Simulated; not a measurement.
# GeLiAl, a composed functional: a self-consistent calculation at fixed positions

Program: an electronic-structure code (development build), plane waves with its own PAW datasets. The cell is strained, with displaced atoms. It was generated, and needn't be a real material.

## Input

Lengths are in Å, energies in eV and positions fractional. Keys for the starting density, mixing and convergence are left out.

```yaml
crystal:
  lattice:
    - [0.017071, 3.05724, 3.025584]
    - [3.012696, -0.007028, 3.049683]
    - [2.995188, 3.063831, 0.01048]
  atoms:
    - { symbol: Ge, position: [0.521101, 0.538721, 0.502533] }
    - { symbol: Li, position: [0.806748, 0.780492, 0.728278] }
    - { symbol: Al, position: [0.296977, 0.24608, 0.203638] }
kpoints:
  mp_grid: { grid: [5, 5, 5], shift: [0.0, 0.0, 0.0] }
magnetization:
  spin_polarized: false
scf:
  occupations: { method: fermi_dirac, width: 0.0602 }
  lower_state_search: "off"
hamiltonian:
  pseudopotentials: { kind: paw }
  xc: { exchange: r2scan, correlation: pbe }
basis:
  ecutwfc: 500
```

## Result

- Free energy: -5048.8079 eV per cell, -1682.9360 eV per atom (its zero depends on the PAW datasets)
- Energy extrapolated to zero smearing: -5048.8068 eV per cell
- Valence electrons: 20
- k-points at the start of the run: 63
- Spin: not polarised

Electrons near each atom are the smooth valence density's integral over a sphere (radii in Å: Ge 1.40, Li 1.40, Al 1.40). The spheres may overlap, only waves up to 11 Å⁻¹ are summed, and the values aren't ionic charges.

| Atom | Electrons |
|---|---|
| Ge 1 | 13.18 |
| Li 2 | 2.84 |
| Al 3 | 1.99 |

Long-wave Fourier components of the smooth valence density, as the integral over the cell of the density times exp(-iG·r), in electrons:

| h k l | d, Å | Re | Im |
|---|---|---|---|
| 0 1 0 | 3.518 | -9.96 | 3.70 |
| 1 1 1 | 3.507 | -10.6 | 3.02 |
| 0 0 1 | 3.490 | -10.7 | 1.37 |
| 1 0 0 | 3.481 | -10.0 | 2.49 |
| 1 0 1 | 3.064 | 7.45 | -1.05 |
| 1 1 0 | 3.032 | 7.09 | -2.50 |
| 0 1 1 | 2.995 | 7.14 | -2.54 |
| 0 1 -1 | 2.160 | 8.79 | -2.19 |
| 2 1 1 | 2.151 | 7.70 | -4.88 |
| 1 2 1 | 2.143 | 7.34 | -5.39 |
| 1 -1 0 | 2.142 | 8.98 | 0.62 |
| 1 1 2 | 2.142 | 8.41 | -3.45 |
| 1 0 -1 | 2.119 | 8.74 | -1.54 |
| 1 -1 1 | 1.846 | -6.59 | 1.02 |

This state isn't known to be the ground state.
